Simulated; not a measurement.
# Sb2Te3, PBE: a self-consistent calculation at fixed positions

Program: an electronic-structure code (development build), plane waves with its own PAW datasets. The cell is a known structure type with other elements put in, then strained and with its atoms displaced. It was generated, and needn't be a real material.

## Input

Lengths are in Å, energies in eV and positions fractional. Keys for the starting density, mixing and convergence are left out.

```yaml
crystal:
  lattice:
    - [2.29182, 3.685988, -0.048264]
    - [-2.104729, 3.577971, 0.019953]
    - [-0.219855, -2.459053, 9.883953]
  atoms:
    - { symbol: Sb, position: [0.453882, 0.381192, 0.16406] }
    - { symbol: Sb, position: [0.636102, 0.54164, 0.771099] }
    - { symbol: Te, position: [0.092541, 0.019227, 0.012284] }
    - { symbol: Te, position: [0.724327, 0.759634, 0.371036] }
    - { symbol: Te, position: [0.161871, 0.258913, 0.614974] }
kpoints:
  mp_grid: { grid: [5, 5, 2], shift: [0.5, 0.0, 0.0] }
magnetization:
  spin_polarized: false
scf:
  occupations: { method: fermi_dirac }
  lower_state_search: "off"
hamiltonian:
  pseudopotentials: { kind: paw }
  xc: pbe
basis:
  ecutwfc: 420
```

## Result

- Free energy: -33907.9215 eV per cell, -6781.5843 eV per atom (its zero depends on the PAW datasets)
- Energy extrapolated to zero smearing: -33907.8939 eV per cell
- Valence electrons: 78
- k-points at the start of the run: 26
- Spin: not polarised

Electrons near each atom are the smooth valence density's integral over a sphere (radii in Å: Sb 1.40, Te 1.40). The spheres may overlap, only waves up to 11 Å⁻¹ are summed, and the values aren't ionic charges.

| Atom | Electrons |
|---|---|
| Sb 1 | 13.06 |
| Sb 2 | 13.00 |
| Te 3 | 14.13 |
| Te 4 | 14.05 |
| Te 5 | 14.05 |

Long-wave Fourier components of the smooth valence density, as the integral over the cell of the density times exp(-iG·r), in electrons:

| h k l | d, Å | Re | Im |
|---|---|---|---|
| 0 0 1 | 9.871 | 2.41 | -0.28 |
| 0 0 2 | 4.935 | -3.51 | -9.08 |
| 1 0 0 | 3.796 | -3.44 | 0.30 |
| 1 0 -1 | 3.748 | -3.30 | -13.2 |
| 0 1 0 | 3.658 | -6.39 | -5.52 |
| 1 1 -1 | 3.604 | 7.41 | 0.06 |
| 0 1 -1 | 3.549 | -0.75 | 1.13 |
| 1 1 0 | 3.519 | -2.38 | -13.4 |
| 1 0 1 | 3.369 | 3.22 | -0.76 |
| 0 1 1 | 3.323 | 11.2 | -8.36 |
| 0 0 3 | 3.290 | 10.1 | -9.80 |
| 1 0 -2 | 3.270 | 42.8 | -10.8 |
| 1 1 -2 | 3.267 | -3.88 | 2.98 |
| 0 1 -2 | 3.092 | 46.2 | -5.39 |

This state isn't known to be the ground state.
